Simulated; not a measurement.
# Tm2Cl2O2, PBE +U with spin-orbit coupling: a self-consistent calculation at fixed positions

Program: an electronic-structure code (development build), plane waves with its own PAW datasets. The cell is a known structure type with other elements put in, at an estimated volume. It was generated, and needn't be a real material.

## Input

Lengths are in Å, energies in eV and positions fractional. Keys for the starting density, mixing and convergence are left out.

```yaml
crystal:
  lattice:
    - [3.513552, 0.0, 0.0]
    - [0.0, 3.513552, 0.0]
    - [0.0, 0.0, 8.367507]
  atoms:
    - { symbol: Tm, position: [0.75, 0.75, 0.38386], spin: 2, spin_axis: [0.0, 0.0, 1.0] }
    - { symbol: Tm, position: [0.25, 0.25, 0.61614], spin: 2, spin_axis: [0.0, 0.0, 1.0] }
    - { symbol: Cl, position: [0.25, 0.25, 0.17918] }
    - { symbol: Cl, position: [0.75, 0.75, 0.82082] }
    - { symbol: O, position: [0.75, 0.25, 0.5] }
    - { symbol: O, position: [0.25, 0.75, 0.5] }
kpoints:
  mp_grid: { grid: [5, 5, 2], shift: [0.5, 0.5, 0.5] }
magnetization:
  noncollinear: true
  spin_orbit: true
scf:
  occupations: { method: fermi_dirac }
hamiltonian:
  pseudopotentials: { kind: paw_fr }
  xc: pbe
  hubbard:
    projectors: all-electron-ortho-atomic
    sites: [{ species: Tm, l: f, u_eff: 6.87 }]
basis:
  ecutwfc: 420
```

## Result

- Free energy: -29155.3908 eV per cell, -4859.2318 eV per atom (its zero depends on the PAW datasets)
- Energy extrapolated to zero smearing: -29155.3908 eV per cell
- Valence electrons: 72
- k-points at the start of the run: 50 (the crystal's symmetry wasn't imposed)
- Spin: spinor wavefunctions
- Total spin moment of the cell: about (1.4, -1.4, 0.0) μB

Electrons near each atom are the smooth valence density's integral over a sphere (radii in Å: Tm 1.40, Cl 1.28, O 0.95). The spheres may overlap, only waves up to 11 Å⁻¹ are summed, and the values aren't ionic charges. The spin moments are the program's own, under a smooth weight round each atom that overlaps its neighbours', so an atom can show some of a neighbour's spin and they needn't add up to the total.

| Atom | Electrons | Spin moment (x, y, z), μB |
|---|---|---|
| Tm 1 | 21.60 | 0.68, -0.66, 1.08 |
| Tm 2 | 21.60 | 0.68, -0.66, -1.08 |
| Cl 3 | 6.23 | 0.00, 0.00, 0.00 |
| Cl 4 | 6.23 | 0.00, 0.00, 0.00 |
| O 5 | 6.05 | 0.07, -0.07, 0.00 |
| O 6 | 6.05 | 0.07, -0.07, 0.00 |

Eigenvalues of the Hubbard occupation matrices (spin and orbital together):

- Tm 1 4f: 0.01 0.02 1.00 1.00 1.00 1.00 1.00 1.00 1.00 1.00 1.00 1.00 1.00 1.00
- Tm 2 4f: 0.01 0.02 1.00 1.00 1.00 1.00 1.00 1.00 1.00 1.00 1.00 1.00 1.00 1.00

Long-wave Fourier components of the smooth valence density, as its integral over the cell times exp(-iG·r), in electrons:

| h k l | d, Å | Re | Im |
|---|---|---|---|
| 0 0 1 | 8.367 | -38.1 | 0.00 |
| 0 0 2 | 4.184 | 8.45 | 0.00 |
| 0 1 1 | 3.240 | 14.6 | 0.00 |
| 0 1 -1 | 3.240 | -14.6 | 0.00 |
| 1 0 1 | 3.240 | 14.6 | 0.00 |
| 1 0 -1 | 3.240 | -14.6 | 0.00 |
| 0 0 3 | 2.789 | 2.62 | 0.00 |
| 0 1 2 | 2.691 | -33.6 | 0.00 |
| 0 1 -2 | 2.691 | 33.6 | 0.00 |
| 1 0 2 | 2.691 | -33.6 | 0.00 |
| 1 0 -2 | 2.691 | 33.6 | 0.00 |
| 1 1 0 | 2.485 | -24.6 | 0.00 |
| 1 -1 0 | 2.485 | 24.6 | 0.01 |
| 1 1 1 | 2.382 | 10.4 | 0.00 |

This state isn't known to be the ground state. An open f shell has many self-consistent states, and a run often ends in a higher one.
